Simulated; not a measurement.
# Th3N4, PBE: a self-consistent calculation at fixed positions

Program: an electronic-structure code (development build), plane waves with its own PAW datasets. The cell is a known structure type with other elements put in, at an estimated volume, with no exact symmetry. It was generated, and needn't be a real material.

## Input

Lengths are in Å, energies in eV and positions fractional. Keys for the starting density, mixing and convergence are left out.

```yaml
crystal:
  lattice:
    - [0.82955113, -1.76276742, -3.32107421]
    - [0.03243549, 2.00470729, -3.3559414]
    - [8.92706357, 1.84019523, 3.27552698]
  atoms:
    - { symbol: Th, position: [0.23962, 0.201884, 0.667588] }
    - { symbol: Th, position: [0.782577, 0.806717, 0.333496] }
    - { symbol: "N", position: [0.127933, 0.159284, 0.412598] }
    - { symbol: "N", position: [0.86084, 0.866441, 0.589354] }
    - { symbol: Th, position: [0.008113, 0.982209, 0.997495] }
    - { symbol: "N", position: [0.389929, 0.393359, 0.171775] }
    - { symbol: "N", position: [0.601589, 0.63143, 0.827653] }
kpoints:
  mp_grid: { grid: [5, 5, 2], shift: [0.0, 0.0, 0.5] }
magnetization:
  spin_polarized: false
scf:
  occupations: { method: gaussian, width: 0.0111 }
  lower_state_search: "off"
hamiltonian:
  pseudopotentials: { kind: paw }
  xc: pbe
basis:
  ecutwfc: 420
```

## Result

- Free energy: -41246.3537 eV per cell, -5892.3362 eV per atom (its zero depends on the PAW datasets)
- Energy extrapolated to zero smearing: -41246.3535 eV per cell
- Valence electrons: 56
- k-points at the start of the run: 25
- Spin: not polarised

Electrons near each atom are the smooth valence density's integral over a sphere (radii in Å: Th 1.40, N 1.02). The spheres may overlap, only waves up to 11 Å⁻¹ are summed, and the values aren't ionic charges.

| Atom | Electrons |
|---|---|
| Th 1 | 8.74 |
| Th 2 | 8.72 |
| N 3 | 4.93 |
| N 4 | 4.94 |
| Th 5 | 8.43 |
| N 6 | 4.67 |
| N 7 | 4.69 |

Long-wave Fourier components of the smooth valence density, as its integral over the cell times exp(-iG·r), in electrons:

| h k l | d, Å | Re | Im |
|---|---|---|---|
| 0 0 1 | 9.469 | -3.79 | 0.26 |
| 0 0 2 | 4.734 | -1.14 | 0.21 |
| 0 1 0 | 3.348 | 6.86 | 0.50 |
| 1 1 -1 | 3.335 | 4.35 | 0.28 |
| 1 0 0 | 3.300 | 4.99 | -0.30 |
| 1 1 0 | 3.292 | -4.01 | 1.08 |
| 0 1 -1 | 3.272 | -3.39 | 0.55 |
| 1 0 -1 | 3.220 | -3.96 | 0.24 |
| 0 0 3 | 3.156 | 6.37 | 0.06 |
| 0 1 1 | 3.052 | -4.20 | 1.46 |
| 1 0 1 | 3.022 | -3.17 | -0.99 |
| 1 1 -2 | 3.017 | -2.81 | 0.10 |
| 1 1 1 | 2.925 | 13.7 | -0.54 |
| 0 1 -2 | 2.888 | 11.8 | -0.14 |

This state isn't known to be the ground state.
